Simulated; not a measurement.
# CuO2Ca2Br2, r2SCAN0: a self-consistent calculation at fixed positions

Program: an electronic-structure code (development build), plane waves with its own PAW datasets. The cell is strained, with displaced atoms. It was generated, and needn't be a real material.

## Input

Lengths are in Å, energies in eV and positions fractional. Keys for the starting density, mixing and convergence are left out.

```yaml
crystal:
  lattice:
    - [-0.00511, 3.800111, -0.002177]
    - [3.803446, -0.00511, 0.008205]
    - [1.880889, 1.90235, -8.432031]
  atoms:
    - { symbol: Cu, position: [0.965249, 0.997708, 0.995012] }
    - { symbol: O, position: [0.491242, 0.029627, 0.996411] }
    - { symbol: O, position: [0.995202, 0.525211, 0.986679] }
    - { symbol: Ca, position: [0.395123, 0.466037, 0.17928] }
    - { symbol: Ca, position: [0.589824, 0.589042, 0.840383] }
    - { symbol: Br, position: [0.158405, 0.200245, 0.663986] }
    - { symbol: Br, position: [0.848121, 0.814947, 0.35641] }
kpoints:
  mp_grid: { grid: [3, 3, 1], shift: [0, 0, 0] }
magnetization:
  spin_polarized: false
scf:
  occupations: { method: gaussian, width: 0.0243 }
hamiltonian:
  pseudopotentials: { kind: paw }
  xc: r2scan0
basis:
  ecutwfc: 500
```

## Result

The hybrid ran on the mesh above. Its free energy and density were then corrected to a 5×5×2 mesh, by adding the change that an r2SCAN run showed between the two meshes.

- Free energy: -17001.8717 eV per cell, -2428.8388 eV per atom (its zero depends on the PAW datasets)
- Valence electrons: 65
- k-points at the start of the run: 5
- Spin: not polarised

Electrons near each atom are the smooth valence density's integral over a sphere (radii in Å: Cu 1.40, O 0.95, Ca 1.40, Br 1.40). The spheres may overlap, only waves up to 11 Å⁻¹ are summed, and the values aren't ionic charges.

| Atom | Electrons |
|---|---|
| Cu 1 | 19.65 |
| O 2 | 5.82 |
| O 3 | 5.82 |
| Ca 4 | 8.46 |
| Ca 5 | 8.68 |
| Br 6 | 6.18 |
| Br 7 | 6.17 |

Long-wave Fourier components of the smooth valence density, as its integral over the cell times exp(-iG·r), in electrons:

| h k l | d, Å | Re | Im |
|---|---|---|---|
| 0 0 1 | 8.435 | 31.4 | 1.18 |
| 0 0 2 | 4.218 | 16.2 | 3.48 |
| 0 1 0 | 3.714 | 6.58 | 2.07 |
| 1 0 1 | 3.708 | 6.34 | 3.98 |
| 0 1 1 | 3.707 | 10.3 | 2.13 |
| 1 0 0 | 3.706 | 9.17 | 2.68 |
| 0 1 -1 | 3.157 | 7.16 | 0.04 |
| 1 0 2 | 3.150 | 7.30 | 5.49 |
| 1 0 -1 | 3.147 | 9.35 | 2.28 |
| 0 1 2 | 3.144 | 10.3 | 0.90 |
| 0 0 3 | 2.812 | 16.9 | 3.72 |
| 1 -1 0 | 2.692 | 19.3 | 3.27 |
| 1 1 1 | 2.685 | 19.3 | 1.78 |
| 1 -1 1 | 2.567 | 8.73 | 2.13 |

This state isn't known to be the ground state.
